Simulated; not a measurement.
# ThPb3, r2SCAN: a self-consistent calculation at fixed positions

Program: an electronic-structure code (development build), plane waves with its own PAW datasets. The cell is strained, with displaced atoms. It was generated, and needn't be a real material.

## Input

Lengths are in Å, energies in eV and positions fractional. Keys for the starting density, mixing and convergence are left out.

```yaml
crystal:
  lattice:
    - [4.860687, 0.041627, 0.035139]
    - [0.041627, 5.004961, -0.030059]
    - [0.035139, -0.030059, 4.892411]
  atoms:
    - { symbol: Th, position: [0.008306, 0.996656, 0.002618] }
    - { symbol: Pb, position: [0.006837, 0.494539, 0.501986] }
    - { symbol: Pb, position: [0.494414, 0.004286, 0.493511] }
    - { symbol: Pb, position: [0.491467, 0.511553, 0.999631] }
kpoints:
  mp_grid: { grid: [4, 4, 4], shift: [0.5, 0.5, 0.0] }
magnetization:
  spin_polarized: false
scf:
  occupations: { method: gaussian, width: 0.0146 }
  lower_state_search: "off"
hamiltonian:
  pseudopotentials: { kind: paw }
  xc: r2scan
basis:
  ecutwfc: 500
```

## Result

- Free energy: -49008.2866 eV per cell, -12252.0717 eV per atom (its zero depends on the PAW datasets)
- Energy extrapolated to zero smearing: -49008.2862 eV per cell
- Valence electrons: 54
- k-points at the start of the run: 32
- Spin: not polarised

Electrons near each atom are the smooth valence density's integral over a sphere (radii in Å: Th 1.40, Pb 1.40). The spheres may overlap, only waves up to 11 Å⁻¹ are summed, and the values aren't ionic charges.

| Atom | Electrons |
|---|---|
| Th 1 | 8.46 |
| Pb 2 | 12.08 |
| Pb 3 | 12.10 |
| Pb 4 | 12.07 |

Long-wave Fourier components of the smooth valence density, as its integral over the cell times exp(-iG·r), in electrons:

| h k l | d, Å | Re | Im |
|---|---|---|---|
| 0 1 0 | 5.004 | -3.23 | 0.29 |
| 0 0 1 | 4.892 | -3.35 | -0.41 |
| 1 0 0 | 4.860 | -3.34 | -1.81 |
| 0 1 -1 | 3.520 | -3.76 | 1.84 |
| 1 1 0 | 3.516 | -3.81 | -0.33 |
| 0 1 1 | 3.477 | -3.79 | 0.70 |
| 1 0 1 | 3.473 | -3.83 | 0.29 |
| 1 -1 0 | 3.457 | -3.89 | 0.83 |
| 1 0 -1 | 3.423 | -3.84 | -0.41 |
| 1 1 1 | 2.858 | 24.7 | -0.09 |
| 1 1 -1 | 2.853 | 24.6 | -0.40 |
| 1 -1 1 | 2.849 | 24.4 | 0.69 |
| 1 -1 -1 | 2.798 | 23.9 | 0.37 |
| 0 2 0 | 2.502 | 20.4 | -0.68 |

This state isn't known to be the ground state.
